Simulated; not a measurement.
# KCo2Se2, a composed functional: a self-consistent calculation at fixed positions

Program: an electronic-structure code (development build), plane waves with its own PAW datasets. The cell is a known structure type with other elements put in, at an estimated volume. It was generated, and needn't be a real material.

## Input

Lengths are in Å, energies in eV and positions fractional. Keys for the starting density, mixing and convergence are left out.

```yaml
crystal:
  lattice:
    - [0.0, 3.86594, 0.0]
    - [3.86594, 0.0, 0.0]
    - [1.93297, 1.93297, -6.632438]
  atoms:
    - { symbol: K, position: [0.0, 0.0, 0.0] }
    - { symbol: Co, position: [0.75, 0.25, 0.5], spin: 3.0 }
    - { symbol: Co, position: [0.25, 0.75, 0.5], spin: 3.0 }
    - { symbol: Se, position: [0.35429, 0.35429, 0.29142] }
    - { symbol: Se, position: [0.64571, 0.64571, 0.70858] }
kpoints:
  mp_grid: { grid: [5, 5, 3], shift: [0, 0, 0] }
magnetization:
  spin_polarized: true
scf:
  occupations: { method: fermi_dirac }
hamiltonian:
  pseudopotentials: { kind: paw }
  xc:
    exchange: pbe
    correlation: pbe
    exx: { coeff: 0.191, omega: 0.269 }
basis:
  ecutwfc: 420
```

## Result

- Free energy: -22730.9381 eV per cell, -4546.1876 eV per atom (its zero depends on the PAW datasets)
- Energy extrapolated to zero smearing: -22730.9214 eV per cell
- Valence electrons: 75
- k-points at the start of the run: 24
- Spin: collinear
- Total spin moment of the cell: about 4.9 μB

Electrons near each atom are the smooth valence density's integral over a sphere (radii in Å: K 1.40, Co 1.39, Se 1.40). The spheres may overlap, only waves up to 11 Å⁻¹ are summed, and the values aren't ionic charges. The spin moments are the program's own, from other spheres that don't overlap.

| Atom | Electrons | Spin moment, μB |
|---|---|---|
| K 1 | 7.88 | 0.01 |
| Co 2 | 16.72 | 2.21 |
| Co 3 | 16.72 | 2.21 |
| Se 4 | 15.35 | 0.13 |
| Se 5 | 15.35 | 0.13 |

Long-wave Fourier components of the smooth valence density, as its integral over the cell times exp(-iG·r), in electrons:

| h k l | d, Å | Re | Im |
|---|---|---|---|
| 0 0 1 | 6.632 | -31.4 | 0.00 |
| 0 1 0 | 3.712 | -9.10 | 0.00 |
| 0 1 1 | 3.712 | -9.10 | 0.00 |
| 1 0 0 | 3.712 | -9.10 | 0.00 |
| 1 0 1 | 3.712 | -9.10 | 0.00 |
| 0 0 2 | 3.316 | 11.6 | 0.00 |
| 0 1 2 | 2.910 | 24.6 | 0.00 |
| 0 1 -1 | 2.910 | 24.6 | 0.00 |
| 1 0 2 | 2.910 | 24.6 | 0.00 |
| 1 0 -1 | 2.910 | 24.6 | 0.00 |
| 1 1 1 | 2.734 | 1.28 | 0.00 |
| 1 -1 0 | 2.734 | 1.28 | 0.00 |
| 1 1 0 | 2.527 | 22.1 | 0.00 |
| 1 1 2 | 2.527 | 22.1 | 0.00 |

This state isn't known to be the ground state.
